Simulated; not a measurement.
# Co2In4S8Ga, a composed functional: a self-consistent calculation at fixed positions

Program: an electronic-structure code (development build), plane waves with its own PAW datasets. The cell is a crystal's, with a point defect. It was generated, and needn't be a real material.

## Input

Lengths are in Å, energies in eV and positions fractional. Keys for the starting density, mixing and convergence are left out.

```yaml
crystal:
  lattice:
    - [0.13115, 5.615039, 5.471225]
    - [5.425394, 0.037363, 5.565012]
    - [5.36297, 5.646402, 0.099787]
  atoms:
    - { symbol: Co, position: [0.028, 0.027553, 0.977073] }
    - { symbol: Co, position: [0.252118, 0.247299, 0.223751] }
    - { symbol: In, position: [0.601861, 0.617492, 0.646049] }
    - { symbol: In, position: [0.124197, 0.640892, 0.60468] }
    - { symbol: In, position: [0.624733, 0.632944, 0.106716] }
    - { symbol: In, position: [0.616228, 0.124536, 0.645936] }
    - { symbol: S, position: [0.378115, 0.361595, 0.407302] }
    - { symbol: S, position: [0.390455, 0.864461, 0.857186] }
    - { symbol: S, position: [0.382955, 0.393783, 0.854117] }
    - { symbol: S, position: [0.857876, 0.41665, 0.864364] }
    - { symbol: S, position: [0.837638, 0.380058, 0.38916] }
    - { symbol: S, position: [0.877023, 0.837963, 0.88545] }
    - { symbol: S, position: [0.414777, 0.850113, 0.364782] }
    - { symbol: S, position: [0.903424, 0.829568, 0.386688] }
    - { symbol: Ga, position: [0.245318, 0.087023, 0.034866] }
kpoints:
  mp_grid: { grid: [3, 3, 3], shift: [0.5, 0.0, 0.5] }
magnetization:
  spin_polarized: false
scf:
  occupations: { method: fermi_dirac }
  lower_state_search: "off"
hamiltonian:
  pseudopotentials: { kind: paw }
  xc: { exchange: slater, correlation: pbe }
basis:
  ecutwfc: 420
```

## Result

- Free energy: -42169.7948 eV per cell, -2811.3197 eV per atom (its zero depends on the PAW datasets)
- Energy extrapolated to zero smearing: -42169.5604 eV per cell
- Valence electrons: 147
- k-points at the start of the run: 14
- Spin: not polarised

Electrons near each atom are the smooth valence density's integral over a sphere (radii in Å: Co 1.39, In 1.40, S 1.32, Ga 1.40). The spheres may overlap, only waves up to 11 Å⁻¹ are summed, and the values aren't ionic charges.

| Atom | Electrons |
|---|---|
| Co 1 | 16.41 |
| Co 2 | 16.29 |
| In 3 | 11.55 |
| In 4 | 11.47 |
| In 5 | 11.51 |
| In 6 | 11.40 |
| S 7 | 5.12 |
| S 8 | 5.45 |
| S 9 | 5.34 |
| S 10 | 5.24 |
| S 11 | 5.14 |
| S 12 | 5.17 |
| S 13 | 5.18 |
| S 14 | 5.12 |
| Ga 15 | 12.27 |

Long-wave Fourier components of the smooth valence density, as its integral over the cell times exp(-iG·r), in electrons:

| h k l | d, Å | Re | Im |
|---|---|---|---|
| 1 1 1 | 6.417 | -12.3 | -13.1 |
| 0 1 0 | 6.359 | 6.93 | -4.39 |
| 0 0 1 | 6.257 | 13.9 | 3.59 |
| 1 0 0 | 6.210 | -3.41 | -13.9 |
| 1 0 1 | 5.612 | -3.89 | -14.1 |
| 1 1 0 | 5.466 | -6.01 | -14.9 |
| 0 1 1 | 5.326 | 9.09 | -10.9 |
| 2 1 1 | 3.917 | 19.3 | -1.15 |
| 0 1 -1 | 3.914 | 36.8 | -7.27 |
| 1 1 2 | 3.887 | 18.8 | -1.98 |
| 1 2 1 | 3.885 | 17.2 | -5.24 |
| 1 -1 0 | 3.839 | 33.6 | -12.0 |
| 1 0 -1 | 3.748 | 28.9 | -9.91 |
| 2 1 2 | 3.384 | 25.4 | -15.8 |

This state isn't known to be the ground state.
